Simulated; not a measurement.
# Mg8F15, PBEsol: a self-consistent calculation at fixed positions

Program: an electronic-structure code (development build), plane waves with its own PAW datasets. The cell is a crystal's, with a point defect. It was generated, and needn't be a real material.

## Input

Lengths are in Å, energies in eV and positions fractional. Keys for the starting density, mixing and convergence are left out.

```yaml
crystal:
  lattice:
    - [4.59228057, 4.59228057, 0.0]
    - [-4.59228057, 4.59228057, 0.0]
    - [0.0, 0.0, 6.06181036]
  atoms:
    - { symbol: Mg, position: [0.0, 0.001997036, 0.002547239], spin: 0.3333 }
    - { symbol: Mg, position: [0.0, 0.001997036, 0.497452761], spin: 0.3333 }
    - { symbol: Mg, position: [0.5, 0.5, 0.0] }
    - { symbol: Mg, position: [0.5, 0.5, 0.5] }
    - { symbol: Mg, position: [0.5, 0.0, 0.25] }
    - { symbol: Mg, position: [0.5, 0.0, 0.75] }
    - { symbol: Mg, position: [0.0, 0.5, 0.25] }
    - { symbol: Mg, position: [0.0, 0.496895025, 0.75], spin: 0.3333 }
    - { symbol: F, position: [0.304, 0.0, 0.0] }
    - { symbol: F, position: [0.304, 0.0, 0.5] }
    - { symbol: F, position: [0.804, 0.5, 0.0] }
    - { symbol: F, position: [0.804, 0.5, 0.5] }
    - { symbol: F, position: [0.696, 0.0, 0.0] }
    - { symbol: F, position: [0.696, 0.0, 0.5] }
    - { symbol: F, position: [0.196, 0.5, 0.0] }
    - { symbol: F, position: [0.196, 0.5, 0.5] }
    - { symbol: F, position: [0.5, 0.696, 0.25] }
    - { symbol: F, position: [0.5, 0.696, 0.75] }
    - { symbol: F, position: [0.0, 0.196, 0.25] }
    - { symbol: F, position: [0.0, 0.196, 0.75] }
    - { symbol: F, position: [0.5, 0.304, 0.25] }
    - { symbol: F, position: [0.5, 0.304, 0.75] }
    - { symbol: F, position: [0.0, 0.804, 0.25] }
kpoints:
  mp_grid: { grid: [3, 3, 3], shift: [0.5, 0.5, 0.5] }
magnetization:
  spin_polarized: true
scf:
  occupations: { method: fermi_dirac }
hamiltonian:
  pseudopotentials: { kind: paw }
  xc: pbesol
basis:
  ecutwfc: 420
```

## Result

- Free energy: -27339.0178 eV per cell, -1188.6529 eV per atom (its zero depends on the PAW datasets)
- Energy extrapolated to zero smearing: -27339.0160 eV per cell
- Valence electrons: 185
- k-points at the start of the run: 8
- Spin: collinear
- Total spin moment of the cell: about 1.0 μB

Electrons near each atom are the smooth valence density's integral over a sphere (radii in Å: Mg 1.40, F 0.96). The spheres may overlap, only waves up to 11 Å⁻¹ are summed, and the values aren't ionic charges. The spin moments are the program's own, from other spheres that don't overlap.

| Atom | Electrons | Spin moment, μB |
|---|---|---|
| Mg 1 | 9.82 | 0.02 |
| Mg 2 | 9.82 | 0.02 |
| Mg 3 | 10.01 | 0.00 |
| Mg 4 | 10.01 | 0.00 |
| Mg 5 | 10.01 | 0.00 |
| Mg 6 | 10.01 | 0.00 |
| Mg 7 | 10.01 | 0.00 |
| Mg 8 | 9.81 | 0.02 |
| F 9 | 6.77 | 0.01 |
| F 10 | 6.77 | 0.01 |
| F 11 | 6.77 | 0.01 |
| F 12 | 6.77 | 0.01 |
| F 13 | 6.77 | 0.01 |
| F 14 | 6.77 | 0.01 |
| F 15 | 6.77 | 0.01 |
| F 16 | 6.77 | 0.01 |
| F 17 | 6.77 | 0.00 |
| F 18 | 6.77 | 0.01 |
| F 19 | 6.78 | 0.00 |
| F 20 | 6.77 | 0.02 |
| F 21 | 6.77 | 0.00 |
| F 22 | 6.77 | 0.00 |
| F 23 | 6.77 | 0.01 |

Long-wave Fourier components of the smooth valence density, as its integral over the cell times exp(-iG·r), in electrons:

| h k l | d, Å | Re | Im |
|---|---|---|---|
| 0 1 0 | 6.495 | -2.21 | -6.62 |
| 1 0 0 | 6.495 | -6.65 | 0.00 |
| 0 0 1 | 6.062 | 0.00 | -6.86 |
| 1 1 0 | 4.592 | -2.09 | -6.28 |
| 1 -1 0 | 4.592 | -2.09 | 6.28 |
| 0 1 1 | 4.431 | 6.03 | -2.33 |
| 0 1 -1 | 4.431 | -6.03 | 2.33 |
| 1 0 1 | 4.431 | 0.00 | -6.51 |
| 1 0 -1 | 4.431 | 0.00 | 6.51 |
| 1 1 1 | 3.660 | 5.72 | -2.21 |
| 1 1 -1 | 3.660 | -5.72 | 2.21 |
| 1 -1 1 | 3.660 | -5.72 | -2.21 |
| 1 -1 -1 | 3.660 | 5.72 | 2.21 |
| 0 2 0 | 3.247 | 72.8 | -3.62 |

This state isn't known to be the ground state.
